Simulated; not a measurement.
# KRu3RhO8, a composed functional: a self-consistent calculation at fixed positions

Program: an electronic-structure code (development build), plane waves with its own PAW datasets. The cell is a crystal's, with a point defect. It was generated, and needn't be a real material.

## Input

Lengths are in Å, energies in eV and positions fractional. Keys for the starting density, mixing and convergence are left out.

```yaml
crystal:
  lattice:
    - [0.006545, 0.00428, 3.147709]
    - [4.947905, -4.904295, 1.577423]
    - [4.970566, 4.933501, -1.556798]
  atoms:
    - { symbol: K, position: [0.501605, 0.006316, 0.012697] }
    - { symbol: Ru, position: [0.176309, 0.207826, 0.49025] }
    - { symbol: Ru, position: [0.402425, 0.453153, 0.167523] }
    - { symbol: Ru, position: [0.893743, 0.804933, 0.488156] }
    - { symbol: Rh, position: [0.682168, 0.515846, 0.817233] }
    - { symbol: O, position: [0.121493, 0.94773, 0.332344] }
    - { symbol: O, position: [0.133067, 0.66806, 0.930865] }
    - { symbol: O, position: [0.790132, 0.073198, 0.650295] }
    - { symbol: O, position: [0.903547, 0.356894, 0.06495] }
    - { symbol: O, position: [0.126887, 0.394915, 0.698397] }
    - { symbol: O, position: [0.540974, 0.313769, 0.405159] }
    - { symbol: O, position: [0.846428, 0.59363, 0.297033] }
    - { symbol: O, position: [0.503103, 0.730132, 0.620497] }
kpoints:
  mp_grid: { grid: [6, 3, 3], shift: [0.0, 0.5, 0.5] }
magnetization:
  spin_polarized: false
scf:
  occupations: { method: fermi_dirac }
  lower_state_search: "off"
hamiltonian:
  pseudopotentials: { kind: paw }
  xc: { exchange: slater, correlation: lyp }
basis:
  ecutwfc: 420
```

## Result

- Free energy: -29199.2456 eV per cell, -2246.0958 eV per atom (its zero depends on the PAW datasets)
- Energy extrapolated to zero smearing: -29199.0814 eV per cell
- Valence electrons: 122
- k-points at the start of the run: 28
- Spin: not polarised

Electrons near each atom are the smooth valence density's integral over a sphere (radii in Å: K 1.40, Ru 1.40, Rh 1.40, O 0.95). The spheres may overlap, only waves up to 11 Å⁻¹ are summed, and the values aren't ionic charges.

| Atom | Electrons |
|---|---|
| K 1 | 7.84 |
| Ru 2 | 16.01 |
| Ru 3 | 16.06 |
| Ru 4 | 15.75 |
| Rh 5 | 16.89 |
| O 6 | 5.60 |
| O 7 | 5.55 |
| O 8 | 5.53 |
| O 9 | 5.80 |
| O 10 | 5.70 |
| O 11 | 5.89 |
| O 12 | 5.63 |
| O 13 | 5.71 |

Long-wave Fourier components of the smooth valence density, as its integral over the cell times exp(-iG·r), in electrons:

| h k l | d, Å | Re | Im |
|---|---|---|---|
| 0 0 1 | 7.007 | -15.4 | -0.47 |
| 0 1 0 | 6.966 | -20.5 | -3.32 |
| 0 1 1 | 4.959 | -23.5 | -2.22 |
| 0 1 -1 | 4.921 | -13.5 | 2.46 |
| 0 0 2 | 3.503 | 10.1 | 0.74 |
| 0 2 0 | 3.483 | 6.81 | 6.64 |
| 0 1 2 | 3.140 | 14.3 | -1.74 |
| 0 2 1 | 3.128 | 37.9 | -0.61 |
| 0 1 -2 | 3.120 | 28.2 | 0.03 |
| 0 2 -1 | 3.109 | 17.8 | -0.62 |
| 1 1 0 | 3.004 | -3.18 | -0.14 |
| 1 0 0 | 3.000 | 2.38 | 3.68 |
| 1 0 -1 | 2.997 | -3.24 | 1.03 |
| 1 1 -1 | 2.996 | -4.14 | -0.67 |

This state isn't known to be the ground state.
